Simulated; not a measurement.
# Ni2PdO3, r2SCAN: a self-consistent calculation at fixed positions

Program: an electronic-structure code (development build), plane waves with its own PAW datasets. The cell is a known structure type with other elements put in, at an estimated volume. It was generated, and needn't be a real material.

## Input

Lengths are in Å, energies in eV and positions fractional. Keys for the starting density, mixing and convergence are left out.

```yaml
crystal:
  lattice:
    - [0.0, 0.0, 3.101433]
    - [0.0, -3.298536, 0.0]
    - [5.390439, 1.649268, -1.550716]
  atoms:
    - { symbol: Ni, position: [0.3539, 0.3539, 0.7078] }
    - { symbol: Ni, position: [0.6461, 0.6461, 0.2922] }
    - { symbol: Pd, position: [0.0, 0.0, 0.0] }
    - { symbol: O, position: [0.0, 0.5, 0.0] }
    - { symbol: O, position: [0.1519, 0.1519, 0.3038] }
    - { symbol: O, position: [0.8481, 0.8481, 0.6962] }
kpoints:
  mp_grid: { grid: [6, 6, 4], shift: [0.5, 0.5, 0.0] }
magnetization:
  spin_polarized: false
scf:
  occupations: { method: gaussian, width: 0.0269 }
  lower_state_search: "off"
hamiltonian:
  pseudopotentials: { kind: paw }
  xc: r2scan
basis:
  ecutwfc: 500
```

## Result

- Free energy: -20366.9986 eV per cell, -3394.4998 eV per atom (its zero depends on the PAW datasets)
- Energy extrapolated to zero smearing: -20366.9970 eV per cell
- Valence electrons: 72
- k-points at the start of the run: 72
- Spin: not polarised

Electrons near each atom are the smooth valence density's integral over a sphere (radii in Å: Ni 1.38, Pd 1.40, O 0.95). The spheres may overlap, only waves up to 11 Å⁻¹ are summed, and the values aren't ionic charges.

| Atom | Electrons |
|---|---|
| Ni 1 | 17.47 |
| Ni 2 | 17.47 |
| Pd 3 | 21.27 |
| O 4 | 6.32 |
| O 5 | 5.96 |
| O 6 | 5.96 |

Long-wave Fourier components of the smooth valence density, as its integral over the cell times exp(-iG·r), in electrons:

| h k l | d, Å | Re | Im |
|---|---|---|---|
| 0 0 1 | 5.390 | 8.65 | 0.00 |
| 0 1 0 | 3.154 | -4.18 | 0.00 |
| 0 1 -1 | 3.154 | -4.18 | 0.00 |
| 1 0 0 | 2.981 | 4.42 | 0.00 |
| 1 0 -1 | 2.981 | 4.42 | 0.00 |
| 0 0 2 | 2.695 | -14.0 | 0.00 |
| 0 1 1 | 2.430 | 21.0 | 0.00 |
| 0 1 -2 | 2.430 | 21.0 | 0.00 |
| 1 0 1 | 2.348 | 27.7 | 0.00 |
| 1 0 -2 | 2.348 | 27.7 | 0.00 |
| 1 1 -1 | 2.260 | 35.3 | 0.00 |
| 1 -1 0 | 2.260 | 35.3 | 0.00 |
| 1 1 0 | 2.084 | -3.26 | 0.00 |
| 1 -1 -1 | 2.084 | -3.26 | 0.00 |

This state isn't known to be the ground state.
